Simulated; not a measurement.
# Co2C2O6, PBE +U: a self-consistent calculation at fixed positions

Program: an electronic-structure code (development build), plane waves with its own PAW datasets. The cell matches entry 1548825 of the Crystallography Open Database, at 1.012 times its volume per atom.

## Input

Lengths are in Å, energies in eV and positions fractional. Keys for the starting density, mixing and convergence are left out.

```yaml
crystal:
  lattice:
    - [2.34034762, 1.35120461, 5.00788607]
    - [-2.34034762, 1.35120461, 5.00788607]
    - [0.0, -2.70239917, 5.00788607]
  atoms:
    - { symbol: Co, position: [0.0, 0.0, 0.0], spin: 3.0 }
    - { symbol: Co, position: [0.5, 0.5, 0.5], spin: -3.0 }
    - { symbol: C, position: [0.25, 0.25, 0.25] }
    - { symbol: C, position: [0.75, 0.75, 0.75] }
    - { symbol: O, position: [0.5266, 0.9734, 0.25] }
    - { symbol: O, position: [0.25, 0.5266, 0.9734] }
    - { symbol: O, position: [0.9734, 0.25, 0.5266] }
    - { symbol: O, position: [0.4734, 0.0266, 0.75] }
    - { symbol: O, position: [0.75, 0.4734, 0.0266] }
    - { symbol: O, position: [0.0266, 0.75, 0.4734] }
kpoints:
  mp_grid: { grid: [5, 5, 5], shift: [0.5, 0.5, 0.5] }
magnetization:
  spin_polarized: true
scf:
  occupations: { method: fermi_dirac }
hamiltonian:
  pseudopotentials: { kind: paw }
  xc: pbe
  hubbard:
    projectors: atomic
    sites:
      - { species: Co, l: d, u_eff: 5.35 }
      - { species: O, l: p, u_eff: 2.32 }
basis:
  ecutwfc: 420
```

## Result

- Free energy: -14149.7867 eV per cell, -1414.9787 eV per atom (its zero depends on the PAW datasets)
- Energy extrapolated to zero smearing: -14149.7867 eV per cell
- Valence electrons: 78
- k-points at the start of the run: 23
- Spin: collinear
- Total spin moment of the cell: about 0.0 μB

Electrons near each atom are the smooth valence density's integral over a sphere (radii in Å: Co 1.39, C 1.06, O 0.95). The spheres may overlap, only waves up to 11 Å⁻¹ are summed, and the values aren't ionic charges. The spin moments are the program's own, from other spheres that don't overlap.

| Atom | Electrons | Spin moment, μB |
|---|---|---|
| Co 1 | 16.25 | 2.66 |
| Co 2 | 16.25 | -2.66 |
| C 3 | 5.80 | 0.00 |
| C 4 | 5.80 | 0.00 |
| O 5 | 6.00 | 0.00 |
| O 6 | 6.00 | 0.00 |
| O 7 | 6.00 | 0.00 |
| O 8 | 6.00 | 0.00 |
| O 9 | 6.00 | 0.00 |
| O 10 | 6.00 | 0.00 |

Long-wave Fourier components of the smooth valence density, as its integral over the cell times exp(-iG·r), in electrons:

| h k l | d, Å | Re | Im |
|---|---|---|---|
| 0 1 1 | 3.567 | 15.5 | 0.00 |
| 1 0 1 | 3.567 | 15.5 | 0.00 |
| 1 1 0 | 3.567 | 15.5 | 0.00 |
| 1 2 1 | 2.755 | 32.9 | 0.00 |
| 2 1 1 | 2.755 | 32.9 | 0.00 |
| 1 1 2 | 2.755 | 32.9 | 0.00 |
| 2 2 2 | 2.504 | -4.16 | 0.00 |
| 1 -1 0 | 2.340 | 14.8 | 0.00 |
| 0 1 -1 | 2.340 | 14.8 | 0.00 |
| 1 0 -1 | 2.340 | 14.8 | 0.00 |
| 0 2 1 | 2.120 | 15.1 | 0.00 |
| 2 0 1 | 2.120 | -15.1 | 0.00 |
| 1 2 0 | 2.120 | -15.1 | 0.00 |
| 2 1 0 | 2.120 | 15.1 | 0.00 |

This state isn't known to be the ground state.
